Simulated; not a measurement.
# Cu2O2, PBE +U: a self-consistent calculation at fixed positions

Program: an electronic-structure code (development build), plane waves with its own PAW datasets. The cell is a known structure type with other elements put in, at an estimated volume. It was generated, and needn't be a real material.

## Input

Lengths are in Å, energies in eV and positions fractional. Keys for the starting density, mixing and convergence are left out.

```yaml
crystal:
  lattice:
    - [4.21451926, 2.10725963, 2.10725963]
    - [2.10725963, 4.21451926, 2.10725963]
    - [2.10725963, 2.10725963, 4.21451926]
  atoms:
    - { symbol: Cu, position: [0.0, 0.0, 0.0], spin: 1.0 }
    - { symbol: Cu, position: [0.5, 0.5, 0.5], spin: 1.0 }
    - { symbol: O, position: [0.25, 0.25, 0.25] }
    - { symbol: O, position: [0.75, 0.75, 0.75] }
kpoints:
  mp_grid: { grid: [7, 7, 7], shift: [0.5, 0.5, 0.5] }
magnetization:
  spin_polarized: true
scf:
  occupations: { method: fermi_dirac, width: 0.0225 }
hamiltonian:
  pseudopotentials: { kind: paw }
  xc: pbe
  hubbard:
    projectors: all-electron-ortho-atomic
    sites: [{ species: Cu, l: d, u_eff: 2.49 }]
basis:
  ecutwfc: 420
```

## Result

- Free energy: -14380.6680 eV per cell, -3595.1670 eV per atom (its zero depends on the PAW datasets)
- Energy extrapolated to zero smearing: -14380.6658 eV per cell
- Valence electrons: 50
- k-points at the start of the run: 44
- Spin: collinear
- Total spin moment of the cell: about 1.1 μB

Electrons near each atom are the smooth valence density's integral over a sphere (radii in Å: Cu 1.40, O 0.95). The spheres may overlap, only waves up to 11 Å⁻¹ are summed, and the values aren't ionic charges. The spin moments are the program's own, from other spheres that don't overlap.

| Atom | Electrons | Spin moment, μB |
|---|---|---|
| Cu 1 | 18.71 | 0.35 |
| Cu 2 | 18.71 | 0.35 |
| O 3 | 5.61 | 0.23 |
| O 4 | 5.61 | 0.23 |

Long-wave Fourier components of the smooth valence density, as its integral over the cell times exp(-iG·r), in electrons:

| h k l | d, Å | Re | Im |
|---|---|---|---|
| 0 1 1 | 2.433 | 18.6 | 0.00 |
| 1 0 1 | 2.433 | 18.6 | 0.00 |
| 1 1 0 | 2.433 | 18.6 | 0.00 |
| 2 2 2 | 2.433 | 18.6 | 0.00 |
| 1 1 2 | 2.107 | 30.1 | 0.00 |
| 1 2 1 | 2.107 | 30.1 | 0.00 |
| 2 1 1 | 2.107 | 30.1 | 0.00 |
| 1 0 -1 | 1.490 | 20.7 | 0.00 |
| 1 -1 0 | 1.490 | 20.7 | 0.00 |
| 2 3 3 | 1.490 | 20.7 | 0.00 |
| 3 3 2 | 1.490 | 20.7 | 0.00 |
| 0 1 -1 | 1.490 | 20.7 | 0.00 |
| 3 2 3 | 1.490 | 20.7 | 0.00 |
| 0 0 2 | 1.271 | 11.5 | 0.00 |

This state isn't known to be the ground state.
